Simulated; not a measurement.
# Mn3N, r2SCAN +U: a self-consistent calculation at fixed positions

Program: an electronic-structure code (development build), plane waves with its own PAW datasets. The cell is a known structure type with other elements put in, at an estimated volume. It was generated, and needn't be a real material.

## Input

Lengths are in Å, energies in eV and positions fractional. Keys for the starting density, mixing and convergence are left out.

```yaml
crystal:
  lattice:
    - [3.8058, 0.0, 0.0]
    - [0.0, 3.8058, 0.0]
    - [0.0, 0.0, 3.8058]
  atoms:
    - { symbol: Mn, position: [0.5, 0.0, 0.0], spin: 4.5 }
    - { symbol: Mn, position: [0.0, 0.5, 0.0], spin: 4.5 }
    - { symbol: Mn, position: [0.0, 0.0, 0.5], spin: 4.5 }
    - { symbol: "N", position: [0.0, 0.0, 0.0] }
kpoints:
  mp_grid: { grid: [5, 5, 5], shift: [0.5, 0.5, 0.5] }
magnetization:
  spin_polarized: true
scf:
  occupations: { method: gaussian, width: 0.0242 }
hamiltonian:
  pseudopotentials: { kind: paw }
  xc: r2scan
  hubbard:
    projectors: all-electron-ortho-atomic
    sites: [{ species: Mn, l: d, u_eff: 1.0 }]
basis:
  ecutwfc: 500
```

## Result

- Free energy: -12095.0244 eV per cell, -3023.7561 eV per atom (its zero depends on the PAW datasets)
- Energy extrapolated to zero smearing: -12095.0240 eV per cell
- Valence electrons: 50
- k-points at the start of the run: 63 (the crystal's symmetry wasn't imposed)
- Spin: collinear
- Total spin moment of the cell: about 3.6 μB

Electrons near each atom are the smooth valence density's integral over a sphere (radii in Å: Mn 1.40, N 1.02). The spheres may overlap, only waves up to 11 Å⁻¹ are summed, and the values aren't ionic charges. The spin moments are the program's own, from other spheres that don't overlap.

| Atom | Electrons | Spin moment, μB |
|---|---|---|
| Mn 1 | 14.92 | -3.20 |
| Mn 2 | 14.93 | 3.20 |
| Mn 3 | 14.93 | 3.21 |
| N 4 | 5.44 | -0.01 |

Long-wave Fourier components of the smooth valence density, as its integral over the cell times exp(-iG·r), in electrons:

| h k l | d, Å | Re | Im |
|---|---|---|---|
| 0 0 1 | 3.806 | 15.5 | 0.00 |
| 0 1 0 | 3.806 | 15.5 | 0.00 |
| 1 0 0 | 3.806 | 15.6 | 0.00 |
| 0 1 1 | 2.691 | -6.49 | 0.00 |
| 0 1 -1 | 2.691 | -6.49 | 0.00 |
| 1 0 1 | 2.691 | -6.49 | 0.00 |
| 1 0 -1 | 2.691 | -6.49 | 0.00 |
| 1 1 0 | 2.691 | -6.49 | 0.00 |
| 1 -1 0 | 2.691 | -6.49 | 0.00 |
| 1 1 1 | 2.197 | -22.2 | 0.00 |
| 1 1 -1 | 2.197 | -22.2 | 0.00 |
| 1 -1 1 | 2.197 | -22.2 | 0.00 |
| 1 -1 -1 | 2.197 | -22.2 | 0.00 |
| 0 0 2 | 1.903 | 23.6 | 0.00 |

This state isn't known to be the ground state.
